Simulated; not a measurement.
# Pb2Ru2, PBE: a self-consistent calculation at fixed positions

Program: an electronic-structure code (development build), plane waves with its own PAW datasets. The cell is a known structure type with other elements put in, then strained and with its atoms displaced. It was generated, and needn't be a real material.

## Input

Lengths are in Å, energies in eV and positions fractional. Keys for the starting density, mixing and convergence are left out.

```yaml
crystal:
  lattice:
    - [2.030772, 3.430504, -0.011822]
    - [-1.999874, 3.412665, 0.005395]
    - [-0.024035, -0.00518, 5.584935]
  atoms:
    - { symbol: Pb, position: [0.349171, 0.32367, 0.2586] }
    - { symbol: Pb, position: [0.687094, 0.665137, 0.747156] }
    - { symbol: Ru, position: [0.993341, 0.008753, 0.001083] }
    - { symbol: Ru, position: [0.997277, 0.997349, 0.499282] }
kpoints:
  mp_grid: { grid: [5, 5, 3], shift: [0.0, 0.0, 0.0] }
magnetization:
  spin_polarized: false
scf:
  occupations: { method: fermi_dirac }
  lower_state_search: "off"
hamiltonian:
  pseudopotentials: { kind: paw }
  xc: pbe
basis:
  ecutwfc: 420
```

## Result

- Free energy: -35567.4655 eV per cell, -8891.8664 eV per atom (its zero depends on the PAW datasets)
- Energy extrapolated to zero smearing: -35567.3908 eV per cell
- Valence electrons: 60
- k-points at the start of the run: 38
- Spin: not polarised

Electrons near each atom are the smooth valence density's integral over a sphere (radii in Å: Pb 1.40, Ru 1.40). The spheres may overlap, only waves up to 11 Å⁻¹ are summed, and the values aren't ionic charges.

| Atom | Electrons |
|---|---|
| Pb 1 | 12.34 |
| Pb 2 | 12.34 |
| Ru 3 | 15.29 |
| Ru 4 | 15.37 |

Long-wave Fourier components of the smooth valence density, as its integral over the cell times exp(-iG·r), in electrons:

| h k l | d, Å | Re | Im |
|---|---|---|---|
| 0 0 1 | 5.585 | -0.82 | -0.14 |
| 1 0 0 | 3.486 | 13.5 | 1.63 |
| 0 1 0 | 3.459 | 13.6 | -0.71 |
| 1 1 0 | 3.421 | 12.6 | 0.95 |
| 1 0 -1 | 2.969 | 13.0 | -0.91 |
| 0 1 1 | 2.949 | -12.6 | -1.02 |
| 1 0 1 | 2.946 | -12.4 | 1.78 |
| 0 1 -1 | 2.932 | 13.0 | 0.11 |
| 1 1 -1 | 2.920 | -11.9 | 0.38 |
| 1 1 1 | 2.915 | 12.4 | -1.76 |
| 0 0 2 | 2.792 | 4.22 | 0.47 |
| 1 0 -2 | 2.188 | 17.5 | 0.11 |
| 0 1 2 | 2.180 | 18.6 | -0.30 |
| 1 0 2 | 2.171 | 18.5 | -0.42 |

This state isn't known to be the ground state.
